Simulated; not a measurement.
# Rh3LuSi, r2SCAN with spin-orbit coupling: a self-consistent calculation at fixed positions

Program: an electronic-structure code (development build), plane waves with its own PAW datasets. The cell is a known structure type with other elements put in, then strained and with its atoms displaced. It was generated, and needn't be a real material.

## Input

Lengths are in Å, energies in eV and positions fractional. Keys for the starting density, mixing and convergence are left out.

```yaml
crystal:
  lattice:
    - [4.133027, -0.057834, 0.015158]
    - [-0.057834, 4.083683, -0.035757]
    - [0.015158, -0.035757, 4.027734]
  atoms:
    - { symbol: Rh, position: [0.005644, 0.48153, 0.449672] }
    - { symbol: Rh, position: [0.515399, 0.98502, 0.52772] }
    - { symbol: Rh, position: [0.520445, 0.483755, 0.016024] }
    - { symbol: Lu, position: [0.000417, 0.011142, 0.025031] }
    - { symbol: Si, position: [0.477206, 0.51956, 0.53191] }
kpoints:
  mp_grid: { grid: [4, 5, 5], shift: [0.5, 0.0, 0.0] }
magnetization:
  noncollinear: true
  spin_orbit: true
scf:
  occupations: { method: fermi_dirac }
hamiltonian:
  pseudopotentials: { kind: paw_fr }
  xc: r2scan
basis:
  ecutwfc: 500
```

## Result

- Free energy: -34582.8522 eV per cell, -6916.5704 eV per atom (its zero depends on the PAW datasets)
- Energy extrapolated to zero smearing: -34582.8491 eV per cell
- Valence electrons: 80
- k-points at the start of the run: 50
- Spin: spinor wavefunctions, with every site's spin moment under 0.01 μB

Electrons near each atom are the smooth valence density's integral over a sphere (radii in Å: Rh 1.40, Lu 1.40, Si 1.40). The spheres may overlap, only waves up to 11 Å⁻¹ are summed, and the values aren't ionic charges.

| Atom | Electrons |
|---|---|
| Rh 1 | 17.07 |
| Rh 2 | 17.07 |
| Rh 3 | 17.13 |
| Lu 4 | 23.12 |
| Si 5 | 7.46 |

Long-wave Fourier components of the smooth valence density, as its integral over the cell times exp(-iG·r), in electrons:

| h k l | d, Å | Re | Im |
|---|---|---|---|
| 1 0 0 | 4.132 | 4.91 | 2.14 |
| 0 1 0 | 4.082 | 4.82 | -2.75 |
| 0 0 1 | 4.027 | 5.35 | -5.83 |
| 1 -1 0 | 2.945 | 7.41 | 2.74 |
| 1 0 1 | 2.894 | 7.46 | -6.06 |
| 0 1 -1 | 2.892 | 7.71 | -5.44 |
| 1 0 -1 | 2.874 | 7.70 | 7.68 |
| 1 1 0 | 2.864 | 7.31 | -2.29 |
| 0 1 1 | 2.842 | 5.89 | 0.98 |
| 1 -1 1 | 2.398 | 38.8 | -5.86 |
| 1 -1 -1 | 2.358 | 38.0 | -2.05 |
| 1 1 -1 | 2.342 | 38.7 | 1.23 |
| 1 1 1 | 2.326 | 37.6 | -2.47 |
| 2 0 0 | 2.066 | 33.8 | -3.65 |

This state isn't known to be the ground state.
